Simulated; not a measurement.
# Cr2F4, r2SCAN +U: a self-consistent calculation at fixed positions

Program: an electronic-structure code (development build), plane waves with its own PAW datasets. The cell matches entry 9009095 of the Crystallography Open Database, at 1.038 times its volume per atom.

## Input

Lengths are in Å, energies in eV and positions fractional. Keys for the starting density, mixing and convergence are left out.

```yaml
crystal:
  lattice:
    - [4.79047668, 0.0, 0.0]
    - [0.0, 4.77630367, 0.0]
    - [-0.40168329, 0.0, 3.52550535]
  atoms:
    - { symbol: Cr, position: [0.0, 0.0, 0.0], spin: 3.0 }
    - { symbol: Cr, position: [0.5, 0.5, 0.5], spin: 3.0 }
    - { symbol: F, position: [0.297, 0.297, 0.044] }
    - { symbol: F, position: [0.203, 0.797, 0.456] }
    - { symbol: F, position: [0.703, 0.703, 0.956] }
    - { symbol: F, position: [0.797, 0.203, 0.544] }
kpoints:
  mp_grid: { grid: [4, 4, 5], shift: [0.0, 0.5, 0.5] }
magnetization:
  spin_polarized: true
scf:
  occupations: { method: fermi_dirac }
hamiltonian:
  pseudopotentials: { kind: paw }
  xc: r2scan
  hubbard:
    projectors: all-electron-ortho-atomic
    sites: [{ species: Cr, l: d, u_eff: 1.71 }]
basis:
  ecutwfc: 500
```

## Result

- Free energy: -10008.1348 eV per cell, -1668.0225 eV per atom (its zero depends on the PAW datasets)
- Energy extrapolated to zero smearing: -10008.1348 eV per cell
- Valence electrons: 56
- k-points at the start of the run: 22
- Spin: collinear
- Total spin moment of the cell: about 8.0 μB

Electrons near each atom are the smooth valence density's integral over a sphere (radii in Å: Cr 1.40, F 0.96). The spheres may overlap, only waves up to 11 Å⁻¹ are summed, and the values aren't ionic charges. The spin moments are the program's own, from other spheres that don't overlap.

| Atom | Electrons | Spin moment, μB |
|---|---|---|
| Cr 1 | 13.19 | 3.16 |
| Cr 2 | 13.19 | 3.16 |
| F 3 | 6.77 | 0.02 |
| F 4 | 6.77 | 0.02 |
| F 5 | 6.77 | 0.02 |
| F 6 | 6.77 | 0.02 |

Long-wave Fourier components of the smooth valence density, as its integral over the cell times exp(-iG·r), in electrons:

| h k l | d, Å | Re | Im |
|---|---|---|---|
| 1 1 0 | 3.372 | 21.8 | 0.00 |
| 1 -1 0 | 3.372 | 21.8 | 0.00 |
| 1 0 -1 | 3.000 | 18.2 | 0.00 |
| 0 1 1 | 2.837 | 12.1 | 0.00 |
| 0 1 -1 | 2.837 | 12.1 | 0.00 |
| 1 0 1 | 2.691 | 6.31 | 0.00 |
| 1 1 -1 | 2.541 | -18.9 | 0.00 |
| 1 -1 -1 | 2.541 | 18.9 | 0.00 |
| 0 2 0 | 2.388 | 0.27 | 0.00 |
| 2 0 0 | 2.380 | 0.27 | 0.00 |
| 1 1 1 | 2.345 | -15.1 | 0.00 |
| 1 -1 1 | 2.345 | 15.1 | 0.00 |
| 1 2 0 | 2.135 | 9.23 | 0.00 |
| 1 -2 0 | 2.135 | -9.23 | 0.00 |

This state isn't known to be the ground state.
